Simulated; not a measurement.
# V2O6Mg, a composed functional: a self-consistent calculation at fixed positions

Program: an electronic-structure code (development build), plane waves with its own PAW datasets. The cell matches entry 1522587 of the Crystallography Open Database, at 1.036 times its volume per atom.

## Input

Lengths are in Å, energies in eV and positions fractional. Keys for the starting density, mixing and convergence are left out.

```yaml
crystal:
  lattice:
    - [4.69383536, 1.77150678, 0.0]
    - [4.69383536, -1.77150678, 0.0]
    - [2.52563651, 0.0, -6.32415781]
  atoms:
    - { symbol: V, position: [0.80514, 0.80514, 0.6564] }
    - { symbol: V, position: [0.19486, 0.19486, 0.3436] }
    - { symbol: O, position: [0.9607, 0.9607, 0.7236] }
    - { symbol: O, position: [0.0393, 0.0393, 0.2764] }
    - { symbol: Mg, position: [0.0, 0.0, 0.0] }
    - { symbol: O, position: [0.693, 0.693, 0.4348] }
    - { symbol: O, position: [0.307, 0.307, 0.5652] }
    - { symbol: O, position: [0.6517, 0.6517, 0.8867] }
    - { symbol: O, position: [0.3483, 0.3483, 0.1133] }
kpoints:
  mp_grid: { grid: [6, 6, 3], shift: [0.5, 0.5, 0.0] }
magnetization:
  spin_polarized: false
scf:
  occupations: { method: cold, width: 0.1535 }
  lower_state_search: "off"
hamiltonian:
  pseudopotentials: { kind: paw }
  xc: { exchange: rpbe, correlation: lda }
basis:
  ecutwfc: 420
```

## Result

- Free energy: -11291.6097 eV per cell, -1254.6233 eV per atom (its zero depends on the PAW datasets)
- Energy extrapolated to zero smearing: -11291.6097 eV per cell
- Valence electrons: 72
- k-points at the start of the run: 33
- Spin: not polarised

Electrons near each atom are the smooth valence density's integral over a sphere (radii in Å: V 1.40, O 0.95, Mg 1.40). The spheres may overlap, only waves up to 11 Å⁻¹ are summed, and the values aren't ionic charges.

| Atom | Electrons |
|---|---|
| V 1 | 14.14 |
| V 2 | 14.14 |
| O 3 | 5.75 |
| O 4 | 5.75 |
| Mg 5 | 9.19 |
| O 6 | 5.79 |
| O 7 | 5.79 |
| O 8 | 5.75 |
| O 9 | 5.75 |

Long-wave Fourier components of the smooth valence density, as its integral over the cell times exp(-iG·r), in electrons:

| h k l | d, Å | Re | Im |
|---|---|---|---|
| 0 0 1 | 6.324 | -7.37 | 0.00 |
| 1 1 1 | 4.440 | 7.88 | 0.00 |
| 1 1 0 | 4.359 | -9.42 | 0.00 |
| 0 1 0 | 3.282 | 13.5 | 0.00 |
| 1 0 0 | 3.282 | 13.5 | 0.00 |
| 1 1 2 | 3.181 | 23.8 | 0.00 |
| 0 0 2 | 3.162 | -0.49 | 0.00 |
| 0 1 1 | 3.095 | -15.3 | 0.00 |
| 1 0 1 | 3.095 | -15.3 | 0.00 |
| 1 1 -1 | 3.093 | 26.8 | 0.00 |
| 0 1 -1 | 2.760 | 17.1 | 0.00 |
| 1 0 -1 | 2.760 | 17.1 | 0.00 |
| 0 1 2 | 2.455 | -3.82 | 0.00 |
| 1 0 2 | 2.455 | -3.82 | 0.00 |

This state isn't known to be the ground state.
